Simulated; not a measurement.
# TlBi4As3, r2SCAN: a self-consistent calculation at fixed positions

Program: an electronic-structure code (development build), plane waves with its own PAW datasets. The cell is a known structure type with other elements put in, then strained and with its atoms displaced. It was generated, and needn't be a real material.

## Input

Lengths are in Å, energies in eV and positions fractional. Keys for the starting density, mixing and convergence are left out.

```yaml
crystal:
  lattice:
    - [4.670209, -0.05216, 0.022012]
    - [-0.05216, 4.719193, -0.050365]
    - [0.052777, -0.120758, 11.444555]
  atoms:
    - { symbol: Tl, position: [0.914766, 0.998865, 0.489119] }
    - { symbol: Bi, position: [0.939468, 0.526569, 0.175445] }
    - { symbol: Bi, position: [0.502961, 0.004374, 0.148681] }
    - { symbol: Bi, position: [0.001882, 0.513698, 0.822932] }
    - { symbol: Bi, position: [0.466354, 0.99377, 0.842983] }
    - { symbol: As, position: [0.541641, 0.51848, 0.285091] }
    - { symbol: As, position: [0.511807, 0.562833, 0.710546] }
    - { symbol: As, position: [0.032775, 0.021882, 0.008597] }
kpoints:
  mp_grid: { grid: [4, 4, 2], shift: [0.0, 0.5, 0.0] }
magnetization:
  spin_polarized: false
scf:
  occupations: { method: methfessel_paxton, width: 0.0566 }
  lower_state_search: "off"
hamiltonian:
  pseudopotentials: { kind: paw }
  xc: r2scan
basis:
  ecutwfc: 500
```

## Result

- Free energy: -75690.2134 eV per cell, -9461.2767 eV per atom (its zero depends on the PAW datasets)
- Energy extrapolated to zero smearing: -75690.2127 eV per cell
- Valence electrons: 118
- k-points at the start of the run: 16
- Spin: not polarised

Electrons near each atom are the smooth valence density's integral over a sphere (radii in Å: Tl 1.40, Bi 1.40, As 1.40). The spheres may overlap, only waves up to 11 Å⁻¹ are summed, and the values aren't ionic charges.

| Atom | Electrons |
|---|---|
| Tl 1 | 11.10 |
| Bi 2 | 13.13 |
| Bi 3 | 12.91 |
| Bi 4 | 12.90 |
| Bi 5 | 12.96 |
| As 6 | 14.37 |
| As 7 | 14.17 |
| As 8 | 14.03 |

Long-wave Fourier components of the smooth valence density, as its integral over the cell times exp(-iG·r), in electrons:

| h k l | d, Å | Re | Im |
|---|---|---|---|
| 0 0 1 | 11.442 | 24.5 | -1.21 |
| 0 0 2 | 5.721 | -23.0 | -1.19 |
| 0 1 0 | 4.718 | -1.81 | 7.60 |
| 1 0 0 | 4.669 | -4.58 | 8.39 |
| 0 1 -1 | 4.394 | 14.2 | -1.79 |
| 1 0 1 | 4.337 | 14.8 | -8.35 |
| 0 1 1 | 4.329 | 7.96 | -2.12 |
| 1 0 -1 | 4.310 | -1.32 | -6.58 |
| 0 0 3 | 3.814 | -20.2 | -4.71 |
| 0 1 -2 | 3.678 | 42.0 | -7.81 |
| 1 0 2 | 3.633 | 36.3 | -1.38 |
| 0 1 2 | 3.603 | 44.4 | -8.07 |
| 1 0 -2 | 3.602 | 29.8 | -4.12 |
| 1 -1 0 | 3.356 | 4.48 | -1.80 |

This state isn't known to be the ground state.
